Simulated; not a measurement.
# Cd2C2N4, PBE: a self-consistent calculation at fixed positions

Program: an electronic-structure code (development build), plane waves with its own PAW datasets. The cell is strained, with displaced atoms. It was generated, and needn't be a real material.

## Input

Lengths are in Å, energies in eV and positions fractional. Keys for the starting density, mixing and convergence are left out.

```yaml
crystal:
  lattice:
    - [5.21565, 3.017176, -0.002573]
    - [-1.734858, 3.010781, -0.002695]
    - [-0.001763, -2.012477, 4.778422]
  atoms:
    - { symbol: Cd, position: [0.015101, 0.001316, 0.007237] }
    - { symbol: Cd, position: [0.500823, 0.519816, 0.998482] }
    - { symbol: C, position: [0.255108, 0.758357, 0.514758] }
    - { symbol: C, position: [0.775667, 0.247898, 0.50975] }
    - { symbol: "N", position: [0.226576, 0.61522, 0.237177] }
    - { symbol: "N", position: [0.71181, 0.100365, 0.254208] }
    - { symbol: "N", position: [0.291296, 0.883381, 0.764965] }
    - { symbol: "N", position: [0.7931, 0.386721, 0.748528] }
kpoints:
  mp_grid: { grid: [3, 6, 4], shift: [0.5, 0.5, 0.5] }
magnetization:
  spin_polarized: false
scf:
  occupations: { method: fermi_dirac }
  lower_state_search: "off"
hamiltonian:
  pseudopotentials: { kind: paw }
  xc: pbe
basis:
  ecutwfc: 420
```

## Result

- Free energy: -18544.8135 eV per cell, -2318.1017 eV per atom (its zero depends on the PAW datasets)
- Energy extrapolated to zero smearing: -18544.8135 eV per cell
- Valence electrons: 68
- k-points at the start of the run: 36
- Spin: not polarised

Electrons near each atom are the smooth valence density's integral over a sphere (radii in Å: Cd 1.40, C 1.06, N 1.02). The spheres may overlap, only waves up to 11 Å⁻¹ are summed, and the values aren't ionic charges.

| Atom | Electrons |
|---|---|
| Cd 1 | 18.78 |
| Cd 2 | 18.81 |
| C 3 | 5.04 |
| C 4 | 5.55 |
| N 5 | 5.18 |
| N 6 | 5.36 |
| N 7 | 5.44 |
| N 8 | 5.52 |

Long-wave Fourier components of the smooth valence density, as the integral over the cell of the density times exp(-iG·r), in electrons:

| h k l | d, Å | Re | Im |
|---|---|---|---|
| 1 0 0 | 5.896 | -0.01 | -1.65 |
| 0 0 1 | 4.777 | 28.0 | -0.23 |
| 1 0 -1 | 4.155 | -0.40 | -1.86 |
| 1 0 1 | 3.385 | -0.44 | -2.42 |
| 0 1 -1 | 3.267 | -0.19 | 3.27 |
| 0 1 0 | 3.264 | 0.43 | 1.91 |
| 1 1 -1 | 2.949 | 10.4 | -2.44 |
| 2 0 0 | 2.948 | 10.1 | -0.94 |
| 1 -1 0 | 2.943 | 11.4 | 1.36 |
| 2 0 -1 | 2.778 | 34.6 | -2.78 |
| 1 1 0 | 2.775 | 35.1 | -3.55 |
| 1 -1 1 | 2.774 | 36.5 | -1.16 |
| 1 0 -2 | 2.392 | 0.54 | 0.48 |
| 0 0 2 | 2.388 | 14.6 | -1.18 |

This state isn't known to be the ground state.
